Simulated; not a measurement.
# HSnGaCa, HSE06: a self-consistent calculation at fixed positions

Program: an electronic-structure code (development build), plane waves with its own PAW datasets. The cell matches entry 4124019 of the Crystallography Open Database, at 1.044 times its volume per atom.

## Input

Lengths are in Å, energies in eV and positions fractional. Keys for the starting density, mixing and convergence are left out.

```yaml
crystal:
  lattice:
    - [2.224334, 3.852656, 0.0]
    - [-2.224334, 3.852656, 0.0]
    - [0.0, 0.0, 5.039803]
  atoms:
    - { symbol: H, position: [0.6667, 0.6666, 0.964] }
    - { symbol: Sn, position: [0.3333, 0.3334, 0.4465] }
    - { symbol: Ga, position: [0.6667, 0.6666, 0.6164] }
    - { symbol: Ca, position: [0.0, 0.0, 0.0] }
kpoints:
  mp_grid: { grid: [3, 3, 2], shift: [0, 0, 0] }
magnetization:
  spin_polarized: false
scf:
  occupations: { method: cold, width: 0.054 }
hamiltonian:
  pseudopotentials: { kind: paw }
  xc: hse06
basis:
  ecutwfc: 420
```

## Result

The hybrid ran on the mesh above. Its free energy and density were then corrected to a 5×5×4 mesh, by adding the change that a PBE run showed between the two meshes.

- Free energy: -11646.9323 eV per cell, -2911.7331 eV per atom (its zero depends on the PAW datasets)
- Valence electrons: 38
- k-points at the start of the run: 8
- Spin: not polarised

Electrons near each atom are the smooth valence density's integral over a sphere (radii in Å: H 0.66, Sn 1.40, Ga 1.40, Ca 1.40). The spheres may overlap, only waves up to 11 Å⁻¹ are summed, and the values aren't ionic charges.

| Atom | Electrons |
|---|---|
| H 1 | 0.64 |
| Sn 2 | 12.34 |
| Ga 3 | 12.11 |
| Ca 4 | 8.30 |

Long-wave Fourier components of the smooth valence density, as its integral over the cell times exp(-iG·r), in electrons:

| h k l | d, Å | Re | Im |
|---|---|---|---|
| 0 0 1 | 5.040 | -10.5 | 3.94 |
| 0 1 0 | 3.853 | -3.90 | 0.99 |
| 1 1 0 | 3.853 | -3.89 | -0.99 |
| 1 0 0 | 3.853 | -3.89 | 0.99 |
| 0 1 1 | 3.061 | 4.76 | -0.29 |
| 0 1 -1 | 3.061 | 20.4 | 3.20 |
| 1 0 1 | 3.061 | 4.75 | -0.29 |
| 1 0 -1 | 3.061 | 20.4 | 3.20 |
| 1 1 1 | 3.061 | 20.4 | -3.20 |
| 1 1 -1 | 3.061 | 4.75 | 0.29 |
| 0 0 2 | 2.520 | 11.6 | -3.65 |
| 1 2 0 | 2.224 | 18.1 | 0.00 |
| 1 -1 0 | 2.224 | 18.1 | 0.00 |
| 2 1 0 | 2.224 | 18.1 | 0.00 |

This state isn't known to be the ground state.
